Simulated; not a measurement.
# Al4N4Zr2B4, r2SCAN: a self-consistent calculation at fixed positions

Program: an electronic-structure code (development build), plane waves with its own PAW datasets. The cell is a stack of two films. It was generated, and needn't be a real material.

## Input

Lengths are in Å, energies in eV and positions fractional. Keys for the starting density, mixing and convergence are left out.

```yaml
crystal:
  lattice:
    - [3.204509, -0.018944, -0.042087]
    - [1.632807, -5.214125, -0.042626]
    - [-0.135592, 0.043112, 10.421061]
  atoms:
    - { symbol: Al, position: [0.731582, 0.683307, 0.065193] }
    - { symbol: Al, position: [0.286557, 0.503751, 0.322341] }
    - { symbol: Al, position: [0.998774, 0.189028, 0.111909] }
    - { symbol: Al, position: [0.619141, 0.941274, 0.360807] }
    - { symbol: "N", position: [0.628178, 0.998906, 0.152085] }
    - { symbol: "N", position: [0.181697, 0.780668, 0.408651] }
    - { symbol: "N", position: [0.892062, 0.437745, 0.200973] }
    - { symbol: "N", position: [0.459871, 0.235206, 0.470306] }
    - { symbol: Zr, position: [0.625172, 0.407272, 0.668952] }
    - { symbol: Zr, position: [0.227307, 0.069272, 0.859359] }
    - { symbol: B, position: [0.890339, 0.84672, 0.707619] }
    - { symbol: B, position: [0.555074, 0.498838, 0.885317] }
    - { symbol: B, position: [0.239168, 0.005736, 0.636948] }
    - { symbol: B, position: [0.962341, 0.61211, 0.843455] }
kpoints:
  mp_grid: { grid: [6, 4, 2], shift: [0.0, 0.0, 0.5] }
magnetization:
  spin_polarized: false
scf:
  occupations: { method: fermi_dirac }
  lower_state_search: "off"
hamiltonian:
  pseudopotentials: { kind: paw }
  xc: r2scan
basis:
  ecutwfc: 500
```

## Result

- Free energy: -12721.1459 eV per cell, -908.6533 eV per atom (its zero depends on the PAW datasets)
- Energy extrapolated to zero smearing: -12721.0853 eV per cell
- Valence electrons: 68
- k-points at the start of the run: 24
- Spin: not polarised

Electrons near each atom are the smooth valence density's integral over a sphere (radii in Å: Al 1.40, N 1.02, Zr 1.40, B 1.15). The spheres may overlap, only waves up to 11 Å⁻¹ are summed, and the values aren't ionic charges.

| Atom | Electrons |
|---|---|
| Al 1 | 2.76 |
| Al 2 | 3.29 |
| Al 3 | 3.88 |
| Al 4 | 3.11 |
| N 5 | 5.04 |
| N 6 | 5.13 |
| N 7 | 5.26 |
| N 8 | 4.75 |
| Zr 9 | 10.00 |
| Zr 10 | 10.17 |
| B 11 | 2.88 |
| B 12 | 3.08 |
| B 13 | 2.60 |
| B 14 | 3.09 |

Long-wave Fourier components of the smooth valence density, as its integral over the cell times exp(-iG·r), in electrons:

| h k l | d, Å | Re | Im |
|---|---|---|---|
| 0 0 1 | 10.418 | -0.35 | 8.21 |
| 0 0 2 | 5.209 | -8.57 | 1.36 |
| 0 1 0 | 5.204 | 1.69 | -6.73 |
| 0 1 -1 | 4.671 | -0.30 | 0.48 |
| 0 1 1 | 4.641 | 8.12 | -0.09 |
| 0 1 -2 | 3.697 | 8.04 | -4.96 |
| 0 1 2 | 3.667 | -0.91 | 6.03 |
| 0 0 3 | 3.473 | -7.60 | -2.26 |
| 1 1 0 | 3.072 | 1.75 | -3.26 |
| 1 0 0 | 3.052 | -3.50 | -0.13 |
| 1 1 -1 | 2.969 | -12.2 | -12.6 |
| 1 0 -1 | 2.947 | 1.20 | 4.14 |
| 1 1 1 | 2.925 | -2.08 | -1.19 |
| 1 0 1 | 2.911 | 6.41 | -0.65 |

This state isn't known to be the ground state.
